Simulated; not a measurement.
# BaLu2CoO5, B3LYP: a self-consistent calculation at fixed positions

Program: an electronic-structure code (development build), plane waves with its own PAW datasets. The cell is a known structure type with other elements put in, at an estimated volume. It was generated, and needn't be a real material.

## Input

Lengths are in Å, energies in eV and positions fractional. Keys for the starting density, mixing and convergence are left out.

```yaml
crystal:
  lattice:
    - [0.0, 5.805466, 0.0]
    - [3.756951, 0.0, 0.0]
    - [1.878476, 2.902733, -5.7456]
  atoms:
    - { symbol: Ba, position: [0.0, 0.0, 0.0] }
    - { symbol: Lu, position: [0.7038, 0.2038, 0.5924] }
    - { symbol: Lu, position: [0.2962, 0.7962, 0.4076] }
    - { symbol: Co, position: [0.5, 0.5, 0.0] }
    - { symbol: O, position: [0.5, 0.0, 0.0] }
    - { symbol: O, position: [0.107, 0.348, 0.304] }
    - { symbol: O, position: [0.589, 0.348, 0.304] }
    - { symbol: O, position: [0.893, 0.652, 0.696] }
    - { symbol: O, position: [0.411, 0.652, 0.696] }
kpoints:
  mp_grid: { grid: [2, 3, 2], shift: [0, 0, 0] }
magnetization:
  spin_polarized: false
scf:
  occupations: { method: gaussian, width: 0.2896 }
hamiltonian:
  pseudopotentials: { kind: paw }
  xc: b3lyp
basis:
  ecutwfc: 420
```

## Result

The hybrid ran on the mesh above. Its free energy and density were then corrected to a 4×5×3 mesh, by adding the change that a BLYP run showed between the two meshes.

- Free energy: -43445.5312 eV per cell, -4827.2812 eV per atom (its zero depends on the PAW datasets)
- Valence electrons: 107
- k-points at the start of the run: 6
- Spin: not polarised

Electrons near each atom are the smooth valence density's integral over a sphere (radii in Å: Ba 1.40, Lu 1.40, Co 1.39, O 0.95). The spheres may overlap, only waves up to 11 Å⁻¹ are summed, and the values aren't ionic charges.

| Atom | Electrons |
|---|---|
| Ba 1 | 7.32 |
| Lu 2 | 22.94 |
| Lu 3 | 22.94 |
| Co 4 | 16.99 |
| O 5 | 5.84 |
| O 6 | 5.70 |
| O 7 | 5.70 |
| O 8 | 5.70 |
| O 9 | 5.70 |

Long-wave Fourier components of the smooth valence density, as its integral over the cell times exp(-iG·r), in electrons:

| h k l | d, Å | Re | Im |
|---|---|---|---|
| 0 0 1 | 5.746 | -16.1 | 0.00 |
| 1 0 0 | 5.182 | -27.1 | 0.00 |
| 1 0 1 | 5.182 | -27.1 | 0.00 |
| 0 1 0 | 3.571 | -4.93 | 0.00 |
| 0 1 1 | 3.571 | -4.93 | 0.00 |
| 1 0 2 | 3.197 | 14.5 | 0.00 |
| 1 0 -1 | 3.197 | 14.5 | 0.00 |
| 1 1 1 | 3.154 | -22.6 | 0.00 |
| 1 -1 0 | 3.154 | -22.6 | 0.00 |
| 2 0 1 | 2.903 | 35.8 | 0.00 |
| 0 0 2 | 2.873 | 19.4 | 0.00 |
| 1 1 0 | 2.765 | 37.8 | 0.00 |
| 1 1 2 | 2.765 | 37.8 | 0.00 |
| 1 -1 1 | 2.765 | 37.8 | 0.00 |

This state isn't known to be the ground state.
